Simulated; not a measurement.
# Pd2Ti2, r2SCAN: a self-consistent calculation at fixed positions

Program: an electronic-structure code (development build), plane waves with its own PAW datasets. The cell is a known structure type with other elements put in, at an estimated volume. It was generated, and needn't be a real material.

## Input

Lengths are in Å, energies in eV and positions fractional. Keys for the starting density, mixing and convergence are left out.

```yaml
crystal:
  lattice:
    - [4.882725, 0.0, 0.0]
    - [0.0, 4.447485, 0.0]
    - [-0.36087, 0.0, 3.026307]
  atoms:
    - { symbol: Pd, position: [0.193, 0.75, 0.0525] }
    - { symbol: Pd, position: [0.807, 0.25, 0.9475] }
    - { symbol: Ti, position: [0.279, 0.25, 0.5274] }
    - { symbol: Ti, position: [0.721, 0.75, 0.4726] }
kpoints:
  mp_grid: { grid: [4, 4, 6], shift: [0.0, 0.0, 0.5] }
magnetization:
  spin_polarized: false
scf:
  occupations: { method: fermi_dirac, width: 0.0202 }
  lower_state_search: "off"
hamiltonian:
  pseudopotentials: { kind: paw }
  xc: r2scan
basis:
  ecutwfc: 500
```

## Result

- Free energy: -18982.1415 eV per cell, -4745.5354 eV per atom (its zero depends on the PAW datasets)
- Energy extrapolated to zero smearing: -18982.1376 eV per cell
- Valence electrons: 60
- k-points at the start of the run: 36
- Spin: not polarised

Electrons near each atom are the smooth valence density's integral over a sphere (radii in Å: Pd 1.40, Ti 1.40). The spheres may overlap, only waves up to 11 Å⁻¹ are summed, and the values aren't ionic charges.

| Atom | Electrons |
|---|---|
| Pd 1 | 17.47 |
| Pd 2 | 17.47 |
| Ti 3 | 10.80 |
| Ti 4 | 10.80 |

Long-wave Fourier components of the smooth valence density, as its integral over the cell times exp(-iG·r), in electrons:

| h k l | d, Å | Re | Im |
|---|---|---|---|
| 1 0 0 | 4.848 | 7.10 | 0.00 |
| 1 1 0 | 3.277 | 8.10 | 0.00 |
| 1 -1 0 | 3.277 | -8.10 | 0.00 |
| 0 0 1 | 3.026 | 7.92 | 0.00 |
| 1 0 -1 | 2.716 | 13.7 | 0.00 |
| 0 1 1 | 2.502 | 8.50 | 0.00 |
| 0 1 -1 | 2.502 | -8.50 | 0.00 |
| 1 0 1 | 2.441 | 4.60 | 0.00 |
| 2 0 0 | 2.424 | -25.4 | 0.00 |
| 1 1 -1 | 2.318 | 25.2 | 0.00 |
| 1 -1 -1 | 2.318 | -25.2 | 0.00 |
| 0 2 0 | 2.224 | -28.0 | 0.00 |
| 1 1 1 | 2.140 | 25.9 | 0.00 |
| 1 -1 1 | 2.140 | -25.9 | 0.00 |

This state isn't known to be the ground state.
